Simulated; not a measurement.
# I2Am2O2, r2SCAN with spin-orbit coupling: a self-consistent calculation at fixed positions

Program: an electronic-structure code (development build), plane waves with its own PAW datasets. The cell matches entry 4031506 of the Crystallography Open Database, at 1.027 times its volume per atom.

## Input

Lengths are in Å, energies in eV and positions fractional. Keys for the starting density, mixing and convergence are left out.

```yaml
crystal:
  lattice:
    - [4.046419, 0.0, 0.0]
    - [0.0, 4.046419, 0.0]
    - [0.0, 0.0, 9.285276]
  atoms:
    - { symbol: I, position: [0.25, 0.25, 0.649] }
    - { symbol: I, position: [0.75, 0.75, 0.351] }
    - { symbol: Am, position: [0.25, 0.25, 0.206], spin: 6, spin_axis: [0.99181, 0.03521, 0.12273] }
    - { symbol: Am, position: [0.75, 0.75, 0.794], spin: 6, spin_axis: [0.99181, 0.03521, 0.12273] }
    - { symbol: O, position: [0.75, 0.25, 0.0] }
    - { symbol: O, position: [0.25, 0.75, 0.0] }
kpoints:
  mp_grid: { grid: [5, 5, 2], shift: [0.0, 0.0, 0.0] }
magnetization:
  noncollinear: true
  spin_orbit: true
scf:
  occupations: { method: fermi_dirac }
hamiltonian:
  pseudopotentials: { kind: paw_fr }
  xc: r2scan
basis:
  ecutwfc: 500
```

## Result

- Free energy: -47362.6937 eV per cell, -7893.7823 eV per atom (its zero depends on the PAW datasets)
- Energy extrapolated to zero smearing: -47362.5930 eV per cell
- Valence electrons: 80
- k-points at the start of the run: 26
- Spin: spinor wavefunctions
- Total spin moment of the cell: about (11.6, 0.4, 1.4) μB

Electrons near each atom are the smooth valence density's integral over a sphere (radii in Å: I 1.40, Am 1.40, O 0.95). The spheres may overlap, only waves up to 11 Å⁻¹ are summed, and the values aren't ionic charges. The spin moments are the program's own, under a smooth weight round each atom that overlaps its neighbours', so an atom can show some of a neighbour's spin and they needn't add up to the total.

| Atom | Electrons | Spin moment (x, y, z), μB |
|---|---|---|
| I 1 | 15.24 | -0.01, 0.00, 0.00 |
| I 2 | 15.24 | -0.01, 0.00, 0.00 |
| Am 3 | 14.22 | 5.46, 0.19, 0.68 |
| Am 4 | 14.22 | 5.46, 0.19, 0.68 |
| O 5 | 5.41 | -0.56, -0.02, -0.07 |
| O 6 | 5.41 | -0.56, -0.02, -0.07 |

Long-wave Fourier components of the smooth valence density, as the integral over the cell of the density times exp(-iG·r), in electrons:

| h k l | d, Å | Re | Im |
|---|---|---|---|
| 0 0 1 | 9.285 | 1.46 | 0.00 |
| 0 0 2 | 4.643 | -17.8 | 0.00 |
| 0 1 1 | 3.709 | -1.13 | 0.00 |
| 0 1 -1 | 3.709 | 1.13 | 0.00 |
| 1 0 1 | 3.709 | -1.10 | 0.00 |
| 1 0 -1 | 3.709 | 1.11 | 0.00 |
| 0 0 3 | 3.095 | 15.8 | 0.00 |
| 0 1 2 | 3.050 | -28.8 | 0.00 |
| 0 1 -2 | 3.050 | 28.8 | 0.00 |
| 1 0 2 | 3.050 | -28.8 | 0.00 |
| 1 0 -2 | 3.050 | 28.8 | 0.00 |
| 1 1 0 | 2.861 | -27.2 | 0.00 |
| 1 -1 0 | 2.861 | 27.2 | 0.00 |
| 1 1 1 | 2.734 | 15.1 | 0.00 |

This state isn't known to be the ground state. An open f shell has many self-consistent states, and a run often ends in a higher one.
